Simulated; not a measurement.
# RhHgCl6Cs2, a composed functional: a self-consistent calculation at fixed positions

Program: an electronic-structure code (development build), plane waves with its own PAW datasets. The cell is a known structure type with other elements put in, at an estimated volume. It was generated, and needn't be a real material.

## Input

Lengths are in Å, energies in eV and positions fractional. Keys for the starting density, mixing and convergence are left out.

```yaml
crystal:
  lattice:
    - [0.0, 7.522083, 0.0]
    - [7.522083, 0.0, 0.0]
    - [3.761041, 3.761041, -5.502901]
  atoms:
    - { symbol: Rh, position: [0.0, 0.0, 0.0] }
    - { symbol: Hg, position: [0.5, 0.5, 0.0] }
    - { symbol: Cl, position: [0.288, 0.288, 0.424] }
    - { symbol: Cl, position: [0.712, 0.712, 0.576] }
    - { symbol: Cs, position: [0.75, 0.25, 0.5] }
    - { symbol: Cs, position: [0.25, 0.75, 0.5] }
    - { symbol: Cl, position: [0.218, 0.218, 0.0] }
    - { symbol: Cl, position: [0.218, 0.782, 0.0] }
    - { symbol: Cl, position: [0.782, 0.782, 0.0] }
    - { symbol: Cl, position: [0.782, 0.218, 0.0] }
kpoints:
  mp_grid: { grid: [3, 3, 3], shift: [0.0, 0.0, 0.5] }
magnetization:
  spin_polarized: false
scf:
  occupations: { method: fermi_dirac }
  lower_state_search: "off"
hamiltonian:
  pseudopotentials: { kind: paw }
  xc:
    exchange: { pbe: { weight: 1.0, kappa: 0.759, mu: 0.19 } }
    correlation: lda
basis:
  ecutwfc: 420
```

## Result

- Free energy: -38255.9120 eV per cell, -3825.5912 eV per atom (its zero depends on the PAW datasets)
- Energy extrapolated to zero smearing: -38255.7721 eV per cell
- Valence electrons: 97
- k-points at the start of the run: 6
- Spin: not polarised

Electrons near each atom are the smooth valence density's integral over a sphere (radii in Å: Rh 1.40, Hg 1.40, Cl 1.28, Cs 1.40). The spheres may overlap, only waves up to 11 Å⁻¹ are summed, and the values aren't ionic charges.

| Atom | Electrons |
|---|---|
| Rh 1 | 16.20 |
| Hg 2 | 18.59 |
| Cl 3 | 6.24 |
| Cl 4 | 6.24 |
| Cs 5 | 6.68 |
| Cs 6 | 6.68 |
| Cl 7 | 6.27 |
| Cl 8 | 6.27 |
| Cl 9 | 6.27 |
| Cl 10 | 6.27 |

Long-wave Fourier components of the smooth valence density, as its integral over the cell times exp(-iG·r), in electrons:

| h k l | d, Å | Re | Im |
|---|---|---|---|
| 0 1 1 | 6.210 | -0.57 | 0.00 |
| 1 0 1 | 6.210 | -0.57 | 0.00 |
| 0 1 0 | 6.210 | -0.57 | 0.00 |
| 1 0 0 | 6.210 | -0.57 | 0.00 |
| 0 0 1 | 5.503 | 32.1 | 0.00 |
| 1 -1 0 | 5.319 | 31.3 | 0.00 |
| 1 1 1 | 5.319 | 31.3 | 0.00 |
| 1 1 2 | 3.824 | 28.5 | 0.00 |
| 1 -1 1 | 3.824 | 28.5 | 0.00 |
| 1 -1 -1 | 3.824 | 28.5 | 0.00 |
| 1 1 0 | 3.824 | 28.5 | 0.00 |
| 0 2 1 | 3.761 | 27.8 | 0.00 |
| 2 0 1 | 3.761 | 27.8 | 0.00 |
| 0 1 2 | 3.297 | 6.49 | 0.00 |

This state isn't known to be the ground state.
